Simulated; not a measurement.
# Na2Cu2P2O2, a composed functional: a self-consistent calculation at fixed positions

Program: an electronic-structure code (development build), plane waves with its own PAW datasets. The cell is a known structure type with other elements put in, at an estimated volume. It was generated, and needn't be a real material.

## Input

Lengths are in Å, energies in eV and positions fractional. Keys for the starting density, mixing and convergence are left out.

```yaml
crystal:
  lattice:
    - [3.722741, 0.0, 0.0]
    - [0.0, 3.722741, 0.0]
    - [0.0, 0.0, 8.096963]
  atoms:
    - { symbol: Na, position: [0.25, 0.25, 0.66522] }
    - { symbol: Na, position: [0.75, 0.75, 0.33478] }
    - { symbol: Cu, position: [0.75, 0.25, 0.0] }
    - { symbol: Cu, position: [0.25, 0.75, 0.0] }
    - { symbol: P, position: [0.25, 0.25, 0.1782] }
    - { symbol: P, position: [0.75, 0.75, 0.8218] }
    - { symbol: O, position: [0.75, 0.25, 0.5] }
    - { symbol: O, position: [0.25, 0.75, 0.5] }
kpoints:
  mp_grid: { grid: [3, 3, 2], shift: [0, 0, 0] }
magnetization:
  spin_polarized: false
scf:
  occupations: { method: fermi_dirac, width: 0.0656 }
hamiltonian:
  pseudopotentials: { kind: paw }
  xc: { exchange: pbe, correlation: pbe, exx: { coeff: 0.195 } }
basis:
  ecutwfc: 420
```

## Result

The hybrid ran on the mesh above. Its free energy and density were then corrected to a 5×5×3 mesh, by adding the change that a PBE run showed between the two meshes.

- Free energy: -18861.8661 eV per cell, -2357.7333 eV per atom (its zero depends on the PAW datasets)
- Valence electrons: 78
- k-points at the start of the run: 6
- Spin: not polarised

Electrons near each atom are the smooth valence density's integral over a sphere (radii in Å: Na 1.40, Cu 1.40, P 1.39, O 0.95). The spheres may overlap, only waves up to 11 Å⁻¹ are summed, and the values aren't ionic charges.

| Atom | Electrons |
|---|---|
| Na 1 | 8.54 |
| Na 2 | 8.54 |
| Cu 3 | 18.97 |
| Cu 4 | 18.97 |
| P 5 | 4.36 |
| P 6 | 4.36 |
| O 7 | 5.32 |
| O 8 | 5.32 |

Long-wave Fourier components of the smooth valence density, as its integral over the cell times exp(-iG·r), in electrons:

| h k l | d, Å | Re | Im |
|---|---|---|---|
| 0 0 1 | 8.097 | 19.8 | 0.00 |
| 0 0 2 | 4.048 | 32.2 | 0.00 |
| 0 1 1 | 3.382 | 8.20 | 0.00 |
| 0 1 -1 | 3.382 | -8.20 | 0.00 |
| 1 0 1 | 3.382 | 8.20 | 0.00 |
| 1 0 -1 | 3.382 | -8.20 | 0.00 |
| 0 1 2 | 2.740 | -13.4 | 0.00 |
| 0 1 -2 | 2.740 | 13.4 | 0.00 |
| 1 0 2 | 2.740 | -13.4 | 0.00 |
| 1 0 -2 | 2.740 | 13.4 | 0.00 |
| 0 0 3 | 2.699 | 29.7 | 0.00 |
| 1 1 0 | 2.632 | 20.3 | 0.00 |
| 1 -1 0 | 2.632 | -20.3 | 0.00 |
| 1 1 1 | 2.503 | 24.2 | 0.00 |

This state isn't known to be the ground state.
